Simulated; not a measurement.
# TbS2Rb, PBE with spin-orbit coupling: a self-consistent calculation at fixed positions

Program: an electronic-structure code (development build), plane waves with its own PAW datasets. The cell matches entry 4030797 of the Crystallography Open Database, at 0.968 times its volume per atom.

## Input

Lengths are in Å, energies in eV and positions fractional. Keys for the starting density, mixing and convergence are left out.

```yaml
crystal:
  lattice:
    - [2.01772324, 1.16492856, 7.54140877]
    - [-2.01772324, 1.16492856, 7.54140877]
    - [0.0, -2.32986701, 7.54140877]
  atoms:
    - { symbol: Tb, position: [0.5, 0.5, 0.5], spin: 6, spin_axis: [0.0, -0.29518, 0.95544] }
    - { symbol: S, position: [0.2315, 0.2315, 0.2315] }
    - { symbol: S, position: [0.7685, 0.7685, 0.7685] }
    - { symbol: Rb, position: [0.0, 0.0, 0.0] }
kpoints:
  mp_grid: { grid: [5, 5, 5], shift: [0.0, 0.0, 0.0] }
magnetization:
  noncollinear: true
  spin_orbit: true
scf:
  occupations: { method: fermi_dirac }
hamiltonian:
  pseudopotentials: { kind: paw_fr }
  xc: pbe
basis:
  ecutwfc: 420
```

## Result

- Free energy: -15034.1657 eV per cell, -3758.5414 eV per atom (its zero depends on the PAW datasets)
- Energy extrapolated to zero smearing: -15034.0967 eV per cell
- Valence electrons: 40
- k-points at the start of the run: 39
- Spin: spinor wavefunctions
- Total spin moment of the cell: about (0.0, -4.3, 4.1) μB

Electrons near each atom are the smooth valence density's integral over a sphere (radii in Å: Tb 1.40, S 1.32, Rb 1.40). The spheres may overlap, only waves up to 11 Å⁻¹ are summed, and the values aren't ionic charges. The spin moments are the program's own, under a smooth weight round each atom that overlaps its neighbours', so an atom can show some of a neighbour's spin and they needn't add up to the total.

| Atom | Electrons | Spin moment (x, y, z), μB |
|---|---|---|
| Tb 1 | 16.71 | 0.00, -4.09, 3.84 |
| S 2 | 5.40 | 0.00, -0.02, 0.02 |
| S 3 | 5.40 | 0.00, -0.02, 0.02 |
| Rb 4 | 7.49 | 0.00, 0.00, 0.00 |

Long-wave Fourier components of the smooth valence density, as its integral over the cell times exp(-iG·r), in electrons:

| h k l | d, Å | Re | Im |
|---|---|---|---|
| 1 1 1 | 7.541 | -13.1 | 0.00 |
| 2 2 2 | 3.771 | 13.0 | 0.00 |
| 1 0 0 | 3.454 | -6.95 | 0.00 |
| 0 1 0 | 3.454 | -6.95 | 0.00 |
| 0 0 1 | 3.454 | -6.95 | 0.00 |
| 1 0 1 | 3.339 | 10.9 | 0.00 |
| 0 1 1 | 3.339 | 10.9 | 0.00 |
| 1 1 0 | 3.339 | 10.9 | 0.00 |
| 2 1 1 | 2.973 | 20.3 | 0.00 |
| 1 2 1 | 2.973 | 20.3 | 0.00 |
| 1 1 2 | 2.973 | 20.3 | 0.00 |
| 1 2 2 | 2.766 | -4.54 | 0.00 |
| 2 1 2 | 2.766 | -4.54 | 0.00 |
| 2 2 1 | 2.766 | -4.53 | 0.00 |

This state isn't known to be the ground state. An open f shell has many self-consistent states, and a run often ends in a higher one.
